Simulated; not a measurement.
# K18B6P12, a composed functional: a self-consistent calculation at fixed positions

Program: an electronic-structure code (development build), plane waves with its own PAW datasets. The cell is a slab in vacuum. It was generated, and needn't be a real material.

## Input

Lengths are in Å, energies in eV and positions fractional. Keys for the starting density, mixing and convergence are left out.

```yaml
crystal:
  lattice:
    - [6.41283, 0.0, 0.0]
    - [0.308844, -6.399092, 0.0]
    - [0.0, 0.0, 41.20553774]
  atoms:
    - { symbol: K, position: [0.547751, 0.440359, 0.36066735] }
    - { symbol: K, position: [0.89697, 0.78325, 0.56416179] }
    - { symbol: K, position: [0.256134, 0.131709, 0.76931834] }
    - { symbol: K, position: [0.939902, 0.847831, 0.25348921] }
    - { symbol: K, position: [0.300685, 0.188057, 0.45579007] }
    - { symbol: K, position: [0.664473, 0.535685, 0.65827405] }
    - { symbol: K, position: [0.027175, 0.115477, 0.35445776] }
    - { symbol: K, position: [0.384904, 0.456047, 0.55741769] }
    - { symbol: K, position: [0.734508, 0.80967, 0.76112907] }
    - { symbol: K, position: [0.270992, 0.367926, 0.26057811] }
    - { symbol: K, position: [0.621347, 0.704239, 0.46365682] }
    - { symbol: K, position: [0.984826, 0.049327, 0.66668191] }
    - { symbol: B, position: [0.29479, 0.744018, 0.20628295] }
    - { symbol: B, position: [0.65059, 0.081589, 0.40934517] }
    - { symbol: B, position: [0.010878, 0.427932, 0.61135402] }
    - { symbol: B, position: [0.911776, 0.478526, 0.30710303] }
    - { symbol: B, position: [0.27147, 0.816439, 0.50983529] }
    - { symbol: B, position: [0.622951, 0.169064, 0.71366875] }
    - { symbol: K, position: [0.665667, 0.369722, 0.20639514] }
    - { symbol: K, position: [0.020323, 0.716324, 0.41009332] }
    - { symbol: K, position: [0.394241, 0.050485, 0.61243295] }
    - { symbol: K, position: [0.541209, 0.846697, 0.30617175] }
    - { symbol: K, position: [0.893448, 0.193837, 0.51102227] }
    - { symbol: K, position: [0.252548, 0.53469, 0.71455136] }
    - { symbol: P, position: [0.486079, 0.929182, 0.38887777] }
    - { symbol: P, position: [0.840213, 0.266939, 0.59063092] }
    - { symbol: P, position: [0.191853, 0.613751, 0.79371705] }
    - { symbol: P, position: [0.473105, 0.912538, 0.22713722] }
    - { symbol: P, position: [0.816396, 0.247194, 0.43030006] }
    - { symbol: P, position: [0.183876, 0.601416, 0.63417972] }
    - { symbol: P, position: [0.081752, 0.637068, 0.32915912] }
    - { symbol: P, position: [0.437108, 0.976716, 0.53263624] }
    - { symbol: P, position: [0.79206, 0.323712, 0.73578836] }
    - { symbol: P, position: [0.754493, 0.305075, 0.28565486] }
    - { symbol: P, position: [0.103875, 0.655572, 0.48909651] }
    - { symbol: P, position: [0.470505, 0.997325, 0.69275675] }
kpoints:
  mp_grid: { grid: [3, 3, 1], shift: [0.0, 0.5, 0.0] }
magnetization:
  spin_polarized: false
scf:
  occupations: { method: methfessel_paxton, width: 0.2173 }
  lower_state_search: "off"
hamiltonian:
  pseudopotentials: { kind: paw }
  xc: { exchange: r2scan, correlation: pbe }
efield:
  axis: 3
  dipole_correction: true
basis:
  ecutwfc: 500
```

## Result

- Free energy: -37829.9754 eV per cell, -1050.8326 eV per atom (its zero depends on the PAW datasets)
- Energy extrapolated to zero smearing: -37829.9628 eV per cell
- Valence electrons: 240
- k-points at the start of the run: 5
- Spin: not polarised

Electrons near each atom are the smooth valence density's integral over a sphere (radii in Å: K 1.40, B 1.15, P 1.39). The spheres may overlap, only waves up to 11 Å⁻¹ are summed, and the values aren't ionic charges.

| Atom | Electrons |
|---|---|
| K 1 | 7.84 |
| K 2 | 7.84 |
| K 3 | 7.83 |
| K 4 | 7.84 |
| K 5 | 7.84 |
| K 6 | 7.84 |
| K 7 | 7.84 |
| K 8 | 7.84 |
| K 9 | 7.83 |
| K 10 | 7.84 |
| K 11 | 7.84 |
| K 12 | 7.84 |
| B 13 | 2.49 |
| B 14 | 3.22 |
| B 15 | 2.98 |
| B 16 | 3.08 |
| B 17 | 3.11 |
| B 18 | 3.17 |
| K 19 | 7.81 |
| K 20 | 7.83 |
| K 21 | 7.83 |
| K 22 | 7.83 |
| K 23 | 7.83 |
| K 24 | 7.84 |
| P 25 | 4.83 |
| P 26 | 4.74 |
| P 27 | 3.99 |
| P 28 | 4.63 |
| P 29 | 4.74 |
| P 30 | 4.61 |
| P 31 | 4.72 |
| P 32 | 4.72 |
| P 33 | 4.69 |
| P 34 | 4.73 |
| P 35 | 4.76 |
| P 36 | 4.76 |

Long-wave Fourier components of the smooth valence density, as the integral over the cell of the density times exp(-iG·r), in electrons:

| h k l | d, Å | Re | Im |
|---|---|---|---|
| 0 0 1 | 41.206 | -118 | -3.49 |
| 0 0 2 | 20.603 | -39.3 | -2.03 |
| 0 0 3 | 13.735 | 20.3 | 2.23 |
| 0 0 4 | 10.301 | 30.3 | 2.78 |
| 0 0 5 | 8.241 | 3.39 | -0.16 |
| 0 0 6 | 6.868 | -17.6 | -1.59 |
| 1 0 0 | 6.405 | -2.90 | 0.52 |
| 0 1 0 | 6.399 | 0.52 | 0.20 |
| 1 0 1 | 6.329 | 6.79 | 2.04 |
| 1 0 -1 | 6.329 | -12.8 | -4.39 |
| 0 1 1 | 6.323 | -0.95 | 3.16 |
| 0 1 -1 | 6.323 | -6.17 | -2.23 |
| 1 0 2 | 6.117 | 4.70 | 2.78 |
| 1 0 -2 | 6.117 | 6.85 | -4.86 |

This state isn't known to be the ground state.
